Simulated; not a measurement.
# Ti2Te2, PBEsol +U: a self-consistent calculation at fixed positions

Program: an electronic-structure code (development build), plane waves with its own PAW datasets. The cell is a known structure type with other elements put in, at an estimated volume. It was generated, and needn't be a real material.

## Input

Lengths are in Å, energies in eV and positions fractional. Keys for the starting density, mixing and convergence are left out.

```yaml
crystal:
  lattice:
    - [5.91346281, 2.95673141, 2.95673141]
    - [2.95673141, 5.91346281, 2.95673141]
    - [2.95673141, 2.95673141, 5.91346281]
  symmetry: { detect: false, time_reversal: true }
  atoms:
    - { symbol: Ti, position: [0.0, 0.0, 0.0], spin: 2.0 }
    - { symbol: Ti, position: [0.5, 0.5, 0.5], spin: -2.0 }
    - { symbol: Te, position: [0.25, 0.25, 0.25] }
    - { symbol: Te, position: [0.75, 0.75, 0.75] }
kpoints:
  mp_grid: { grid: [5, 5, 5], shift: [0.0, 0.0, 0.0] }
magnetization:
  spin_polarized: true
scf:
  occupations: { method: fermi_dirac }
hamiltonian:
  pseudopotentials: { kind: paw }
  xc: pbesol
  hubbard:
    projectors: all-electron-ortho-atomic
    sites: [{ species: Ti, l: d, u_eff: 2.32 }]
basis:
  ecutwfc: 420
```

## Result

- Free energy: -18749.3967 eV per cell, -4687.3492 eV per atom (its zero depends on the PAW datasets)
- Energy extrapolated to zero smearing: -18749.3962 eV per cell
- Valence electrons: 56
- k-points at the start of the run: 63
- Spin: collinear
- Total spin moment of the cell: about 0.0 μB

Electrons near each atom are the smooth valence density's integral over a sphere (radii in Å: Ti 1.40, Te 1.40). The spheres may overlap, only waves up to 11 Å⁻¹ are summed, and the values aren't ionic charges. The spin moments are the program's own, from other spheres that don't overlap.

| Atom | Electrons | Spin moment, μB |
|---|---|---|
| Ti 1 | 10.60 | 1.69 |
| Ti 2 | 10.60 | -1.69 |
| Te 3 | 14.27 | 0.00 |
| Te 4 | 14.27 | 0.00 |

Long-wave Fourier components of the smooth valence density, as its integral over the cell times exp(-iG·r), in electrons:

| h k l | d, Å | Re | Im |
|---|---|---|---|
| 2 2 2 | 3.414 | -5.00 | 0.00 |
| 1 0 1 | 3.414 | -4.90 | 0.00 |
| 1 1 0 | 3.414 | -5.00 | 0.00 |
| 0 1 1 | 3.414 | -5.00 | 0.00 |
| 1 2 1 | 2.957 | 32.9 | 0.00 |
| 2 1 1 | 2.957 | 32.9 | 0.00 |
| 1 1 2 | 2.957 | 32.9 | 0.00 |
| 3 2 3 | 2.091 | 23.2 | 0.00 |
| 3 3 2 | 2.091 | 22.8 | 0.00 |
| 2 3 3 | 2.091 | 22.8 | 0.00 |
| 0 1 -1 | 2.091 | 23.2 | 0.00 |
| 1 0 -1 | 2.091 | 22.9 | 0.00 |
| 1 -1 0 | 2.091 | 23.2 | 0.00 |
| 4 3 3 | 1.783 | -1.61 | 0.00 |

This state isn't known to be the ground state.
